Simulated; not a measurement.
# Sm3In3Ru3, a composed functional: a self-consistent calculation at fixed positions

Program: an electronic-structure code (development build), plane waves with its own PAW datasets. The cell is a known structure type with other elements put in, at an estimated volume. It was generated, and needn't be a real material.

## Input

Lengths are in Å, energies in eV and positions fractional. Keys for the starting density, mixing and convergence are left out.

```yaml
crystal:
  lattice:
    - [3.782949, 6.552259, 0.0]
    - [-3.782949, 6.552259, 0.0]
    - [0.0, 0.0, 4.673903]
  atoms:
    - { symbol: Sm, position: [0.56823, 0.43177, 0.0] }
    - { symbol: Sm, position: [0.43177, 0.0, 0.0] }
    - { symbol: Sm, position: [0.0, 0.56823, 0.0] }
    - { symbol: In, position: [0.0, 0.0, 0.0] }
    - { symbol: Ru, position: [0.2428, 0.7572, 0.5] }
    - { symbol: Ru, position: [0.7572, 0.0, 0.5] }
    - { symbol: Ru, position: [0.0, 0.2428, 0.5] }
    - { symbol: In, position: [0.3333, 0.3334, 0.5] }
    - { symbol: In, position: [0.6667, 0.6666, 0.5] }
kpoints:
  mp_grid: { grid: [3, 3, 4], shift: [0.0, 0.0, 0.5] }
magnetization:
  spin_polarized: false
scf:
  occupations: { method: methfessel_paxton, width: 0.1277 }
hamiltonian:
  pseudopotentials: { kind: paw }
  xc: { exchange: r2scan, correlation: pbesol }
basis:
  ecutwfc: 500
```

## Result

- Free energy: -59348.8919 eV per cell, -6594.3213 eV per atom (its zero depends on the PAW datasets)
- Energy extrapolated to zero smearing: -59348.9078 eV per cell
- Valence electrons: 135
- k-points at the start of the run: 18 (the crystal's symmetry wasn't imposed)
- Spin: not polarised

Electrons near each atom are the smooth valence density's integral over a sphere (radii in Å: Sm 1.40, In 1.40, Ru 1.40). The spheres may overlap, only waves up to 11 Å⁻¹ are summed, and the values aren't ionic charges.

| Atom | Electrons |
|---|---|
| Sm 1 | 13.65 |
| Sm 2 | 13.65 |
| Sm 3 | 13.65 |
| In 4 | 11.48 |
| Ru 5 | 14.81 |
| Ru 6 | 14.81 |
| Ru 7 | 14.81 |
| In 8 | 11.60 |
| In 9 | 11.60 |

Long-wave Fourier components of the smooth valence density, as its integral over the cell times exp(-iG·r), in electrons:

| h k l | d, Å | Re | Im |
|---|---|---|---|
| 0 1 0 | 6.552 | 4.40 | 0.00 |
| 1 0 0 | 6.552 | 4.41 | 0.00 |
| 1 1 0 | 6.552 | 4.41 | 0.00 |
| 0 0 1 | 4.674 | -13.3 | 0.00 |
| 0 1 1 | 3.805 | -3.08 | 0.00 |
| 0 1 -1 | 3.805 | -3.08 | 0.00 |
| 1 0 1 | 3.805 | -3.09 | 0.00 |
| 1 0 -1 | 3.805 | -3.09 | 0.00 |
| 1 1 1 | 3.805 | -3.09 | 0.00 |
| 1 1 -1 | 3.805 | -3.09 | 0.00 |
| 1 -1 0 | 3.783 | 4.32 | 5.51 |
| 1 2 0 | 3.783 | 4.32 | 5.51 |
| 2 1 0 | 3.783 | 4.32 | -5.51 |
| 0 2 0 | 3.276 | 11.3 | 0.00 |

This state isn't known to be the ground state.
